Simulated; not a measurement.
# N6FeC6Ag3, PBE: a self-consistent calculation at fixed positions

Program: an electronic-structure code (development build), plane waves with its own PAW datasets. The cell is disordered. It was generated, and needn't be a real material.

## Input

Lengths are in Å, energies in eV and positions fractional. Keys for the starting density, mixing and convergence are left out.

```yaml
crystal:
  lattice:
    - [6.088917, -0.179709, -1.641886]
    - [0.22238, 7.145587, 0.245656]
    - [0.710302, -0.579379, 6.957782]
  atoms:
    - { symbol: "N", position: [0.477245, 0.810896, 0.709297] }
    - { symbol: "N", position: [0.306882, 0.121488, 0.919279] }
    - { symbol: "N", position: [0.353903, 0.127174, 0.594038] }
    - { symbol: "N", position: [0.027332, 0.00092, 0.117851] }
    - { symbol: "N", position: [0.54521, 0.492615, 0.753742] }
    - { symbol: "N", position: [0.495431, 0.559026, 0.074837] }
    - { symbol: Fe, position: [0.627804, 0.160074, 0.28795] }
    - { symbol: C, position: [0.80016, 0.524013, 0.53611] }
    - { symbol: C, position: [0.766962, 0.764944, 0.994811] }
    - { symbol: C, position: [0.193921, 0.264117, 0.303352] }
    - { symbol: C, position: [0.262224, 0.804594, 0.965801] }
    - { symbol: C, position: [0.65875, 0.20407, 0.890719] }
    - { symbol: C, position: [0.626749, 0.767178, 0.343442] }
    - { symbol: Ag, position: [0.91602, 0.957811, 0.673964] }
    - { symbol: Ag, position: [0.175929, 0.673987, 0.370946] }
    - { symbol: Ag, position: [0.038902, 0.444094, 0.918812] }
kpoints:
  mp_grid: { grid: [3, 3, 3], shift: [0.0, 0.0, 0.5] }
magnetization:
  spin_polarized: false
scf:
  occupations: { method: fermi_dirac }
  lower_state_search: "off"
hamiltonian:
  pseudopotentials: { kind: paw }
  xc: pbe
basis:
  ecutwfc: 420
```

## Result

- Free energy: -30994.0604 eV per cell, -1937.1288 eV per atom (its zero depends on the PAW datasets)
- Energy extrapolated to zero smearing: -30993.7237 eV per cell
- Valence electrons: 127
- k-points at the start of the run: 14
- Spin: not polarised

Electrons near each atom are the smooth valence density's integral over a sphere (radii in Å: N 1.02, Fe 1.40, C 1.06, Ag 1.40). The spheres may overlap, only waves up to 11 Å⁻¹ are summed, and the values aren't ionic charges.

| Atom | Electrons |
|---|---|
| N 1 | 4.08 |
| N 2 | 4.11 |
| N 3 | 4.08 |
| N 4 | 4.13 |
| N 5 | 4.07 |
| N 6 | 4.11 |
| Fe 7 | 14.62 |
| C 8 | 2.89 |
| C 9 | 2.84 |
| C 10 | 2.88 |
| C 11 | 2.86 |
| C 12 | 2.86 |
| C 13 | 2.90 |
| Ag 14 | 17.66 |
| Ag 15 | 17.65 |
| Ag 16 | 17.65 |

Long-wave Fourier components of the smooth valence density, as the integral over the cell of the density times exp(-iG·r), in electrons:

| h k l | d, Å | Re | Im |
|---|---|---|---|
| 0 1 0 | 7.145 | 3.47 | 4.77 |
| 0 0 1 | 6.922 | 1.50 | 3.29 |
| 1 0 0 | 6.229 | 13.6 | -3.13 |
| 0 1 -1 | 5.093 | -11.6 | -15.2 |
| 1 0 -1 | 5.045 | 10.5 | -14.5 |
| 0 1 1 | 4.859 | -13.7 | -6.99 |
| 1 -1 0 | 4.730 | -13.3 | 4.55 |
| 1 1 0 | 4.661 | 6.06 | 22.2 |
| 1 0 1 | 4.304 | -1.46 | 10.5 |
| 1 1 -1 | 4.165 | -27.8 | -7.90 |
| 1 -1 -1 | 4.079 | 3.72 | -16.5 |
| 1 -1 1 | 3.752 | -3.40 | 27.4 |
| 1 1 1 | 3.624 | 0.84 | -20.7 |
| 0 2 0 | 3.573 | 7.91 | -12.4 |

This state isn't known to be the ground state. Spin polarisation was switched off, and a magnetic state may lie much lower.
